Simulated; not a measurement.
# Cl4RuAuTe2, PBE: a self-consistent calculation at fixed positions

Program: an electronic-structure code (development build), plane waves with its own PAW datasets. The cell is a stack of two films. It was generated, and needn't be a real material.

## Input

Lengths are in Å, energies in eV and positions fractional. Keys for the starting density, mixing and convergence are left out.

```yaml
crystal:
  lattice:
    - [5.359086, 0.187306, -0.047194]
    - [0.133402, 3.745542, -0.009384]
    - [-0.090687, -0.025113, 10.191616]
  atoms:
    - { symbol: Cl, position: [0.178432, 0.223845, 0.05204] }
    - { symbol: Cl, position: [0.555519, 0.277078, 0.393551] }
    - { symbol: Ru, position: [0.34557, 0.732007, 0.485139] }
    - { symbol: Cl, position: [0.653792, 0.760383, 0.093447] }
    - { symbol: Cl, position: [0.043912, 0.708625, 0.341705] }
    - { symbol: Au, position: [0.007146, 0.01698, 0.62397] }
    - { symbol: Te, position: [0.749951, 0.982656, 0.898439] }
    - { symbol: Te, position: [0.293261, 0.508943, 0.756437] }
kpoints:
  mp_grid: { grid: [4, 5, 2], shift: [0.0, 0.0, 0.5] }
magnetization:
  spin_polarized: false
scf:
  occupations: { method: fermi_dirac }
  lower_state_search: "off"
hamiltonian:
  pseudopotentials: { kind: paw }
  xc: pbe
basis:
  ecutwfc: 420
```

## Result

- Free energy: -37304.0632 eV per cell, -4663.0079 eV per atom (its zero depends on the PAW datasets)
- Energy extrapolated to zero smearing: -37303.9470 eV per cell
- Valence electrons: 95
- k-points at the start of the run: 20
- Spin: not polarised

Electrons near each atom are the smooth valence density's integral over a sphere (radii in Å: Cl 1.28, Ru 1.40, Au 1.40, Te 1.40). The spheres may overlap, only waves up to 11 Å⁻¹ are summed, and the values aren't ionic charges.

| Atom | Electrons |
|---|---|
| Cl 1 | 6.08 |
| Cl 2 | 6.26 |
| Ru 3 | 15.24 |
| Cl 4 | 6.24 |
| Cl 5 | 6.25 |
| Au 6 | 17.83 |
| Te 7 | 13.97 |
| Te 8 | 13.93 |

Long-wave Fourier components of the smooth valence density, as its integral over the cell times exp(-iG·r), in electrons:

| h k l | d, Å | Re | Im |
|---|---|---|---|
| 0 0 1 | 10.190 | -12.2 | 19.9 |
| 1 0 0 | 5.348 | 4.55 | -11.6 |
| 0 0 2 | 5.095 | 9.58 | 1.73 |
| 1 0 -1 | 4.770 | -7.96 | 11.1 |
| 1 0 1 | 4.702 | 1.73 | 26.6 |
| 0 1 0 | 3.739 | 11.3 | 11.5 |
| 1 0 -2 | 3.722 | 2.76 | 17.6 |
| 1 0 2 | 3.657 | -13.2 | -10.5 |
| 0 1 -1 | 3.514 | -0.58 | -14.2 |
| 0 1 1 | 3.505 | 4.29 | -2.32 |
| 0 0 3 | 3.397 | 1.28 | -5.97 |
| 1 1 0 | 3.171 | 18.8 | 15.2 |
| 1 1 -1 | 3.039 | -13.9 | -5.45 |
| 0 1 -2 | 3.020 | 14.4 | 11.4 |

This state isn't known to be the ground state.
